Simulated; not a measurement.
# Sc2Pt2, r2SCAN: a self-consistent calculation at fixed positions

Program: an electronic-structure code (development build), plane waves with its own PAW datasets. The cell is a known structure type with other elements put in, then strained and with its atoms displaced. It was generated, and needn't be a real material.

## Input

Lengths are in Å, energies in eV and positions fractional. Keys for the starting density, mixing and convergence are left out.

```yaml
crystal:
  lattice:
    - [3.657809, 0.02225, -0.056049]
    - [1.797753, -5.022519, 0.000148]
    - [0.066192, 0.023765, -4.223019]
  atoms:
    - { symbol: Sc, position: [0.140114, 0.70918, 0.727222] }
    - { symbol: Sc, position: [0.836788, 0.296943, 0.28143] }
    - { symbol: Pt, position: [0.41381, 0.180322, 0.718289] }
    - { symbol: Pt, position: [0.609512, 0.822472, 0.248547] }
kpoints:
  mp_grid: { grid: [5, 4, 4], shift: [0.0, 0.5, 0.0] }
magnetization:
  spin_polarized: false
scf:
  occupations: { method: fermi_dirac }
  lower_state_search: "off"
hamiltonian:
  pseudopotentials: { kind: paw }
  xc: r2scan
basis:
  ecutwfc: 500
```

## Result

- Free energy: -29359.6508 eV per cell, -7339.9127 eV per atom (its zero depends on the PAW datasets)
- Energy extrapolated to zero smearing: -29359.6105 eV per cell
- Valence electrons: 58
- k-points at the start of the run: 40
- Spin: not polarised

Electrons near each atom are the smooth valence density's integral over a sphere (radii in Å: Sc 1.40, Pt 1.40). The spheres may overlap, only waves up to 11 Å⁻¹ are summed, and the values aren't ionic charges.

| Atom | Electrons |
|---|---|
| Sc 1 | 9.52 |
| Sc 2 | 9.58 |
| Pt 3 | 17.16 |
| Pt 4 | 17.14 |

Long-wave Fourier components of the smooth valence density, as its integral over the cell times exp(-iG·r), in electrons:

| h k l | d, Å | Re | Im |
|---|---|---|---|
| 0 1 0 | 5.033 | 8.09 | -0.02 |
| 0 0 1 | 4.221 | -5.36 | -0.21 |
| 1 0 0 | 3.450 | -11.8 | 2.08 |
| 1 1 0 | 3.423 | -12.5 | 2.23 |
| 0 1 -1 | 3.252 | -8.61 | 2.62 |
| 0 1 1 | 3.217 | 7.85 | 2.49 |
| 1 0 1 | 2.715 | 20.9 | 0.76 |
| 1 1 1 | 2.692 | -17.8 | -0.43 |
| 1 0 -1 | 2.629 | -19.2 | 0.69 |
| 1 1 -1 | 2.627 | 17.9 | -1.42 |
| 0 2 0 | 2.517 | -20.4 | 0.55 |
| 1 -1 0 | 2.487 | -6.78 | -1.11 |
| 1 2 0 | 2.458 | -8.31 | -0.44 |
| 0 2 -1 | 2.172 | -13.6 | 1.32 |

This state isn't known to be the ground state.
